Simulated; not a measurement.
# LuFe2O4, PBE +U: a self-consistent calculation at fixed positions

Program: an electronic-structure code (development build), plane waves with its own PAW datasets. The cell is strained, with displaced atoms. It was generated, and needn't be a real material.

## Input

Lengths are in Å, energies in eV and positions fractional. Keys for the starting density, mixing and convergence are left out.

```yaml
crystal:
  lattice:
    - [3.364962, 0.01894, 0.011947]
    - [-1.666079, 2.924865, -0.03839]
    - [0.018325, -2.047897, 8.424403]
  atoms:
    - { symbol: Lu, position: [0.983907, 0.006145, 0.007685] }
    - { symbol: Fe, position: [0.155845, 0.435511, 0.641067] }
    - { symbol: Fe, position: [0.773234, 0.541148, 0.349204] }
    - { symbol: O, position: [0.131561, 0.277788, 0.371998] }
    - { symbol: O, position: [0.842916, 0.768414, 0.625116] }
    - { symbol: O, position: [0.305322, 0.583367, 0.895577] }
    - { symbol: O, position: [0.694707, 0.427042, 0.139454] }
kpoints:
  mp_grid: { grid: [6, 6, 2], shift: [0.0, 0.0, 0.0] }
magnetization:
  spin_polarized: true
scf:
  occupations: { method: methfessel_paxton, width: 0.0899 }
hamiltonian:
  pseudopotentials: { kind: paw }
  xc: pbe
  hubbard:
    projectors: all-electron-ortho-atomic
    sites: [{ species: Fe, l: d, u_eff: 2.98 }]
basis:
  ecutwfc: 420
```

## Result

- Free energy: -25963.7320 eV per cell, -3709.1046 eV per atom (its zero depends on the PAW datasets)
- Energy extrapolated to zero smearing: -25963.7317 eV per cell
- Valence electrons: 81
- k-points at the start of the run: 40
- Spin: collinear
- Total spin moment of the cell: about 9.0 μB

Electrons near each atom are the smooth valence density's integral over a sphere (radii in Å: Lu 1.40, Fe 1.40, O 0.95). The spheres may overlap, only waves up to 11 Å⁻¹ are summed, and the values aren't ionic charges. The spin moments are the program's own, from other spheres that don't overlap.

| Atom | Electrons | Spin moment, μB |
|---|---|---|
| Lu 1 | 23.26 | 0.02 |
| Fe 2 | 15.73 | 3.42 |
| Fe 3 | 16.29 | 3.48 |
| O 4 | 5.77 | 0.33 |
| O 5 | 5.75 | 0.26 |
| O 6 | 5.78 | 0.07 |
| O 7 | 5.84 | 0.16 |

Long-wave Fourier components of the smooth valence density, as its integral over the cell times exp(-iG·r), in electrons:

| h k l | d, Å | Re | Im |
|---|---|---|---|
| 0 0 1 | 8.401 | 5.32 | -2.65 |
| 0 0 2 | 4.201 | 13.5 | -2.49 |
| 0 1 -1 | 2.921 | 27.7 | -0.64 |
| 1 0 0 | 2.912 | 27.1 | 3.87 |
| 1 -1 0 | 2.880 | 21.2 | 3.77 |
| 1 0 -1 | 2.860 | -10.8 | -2.32 |
| 0 1 0 | 2.844 | -12.0 | -1.90 |
| 1 -1 1 | 2.841 | -7.57 | -1.15 |
| 0 0 3 | 2.800 | 37.1 | 1.52 |
| 0 1 -2 | 2.682 | 23.3 | 3.04 |
| 1 0 1 | 2.654 | 21.6 | 2.48 |
| 1 -1 -1 | 2.621 | 29.1 | 3.87 |
| 1 0 -2 | 2.540 | 17.5 | 3.65 |
| 1 -1 2 | 2.536 | 21.9 | 5.03 |

This state isn't known to be the ground state.
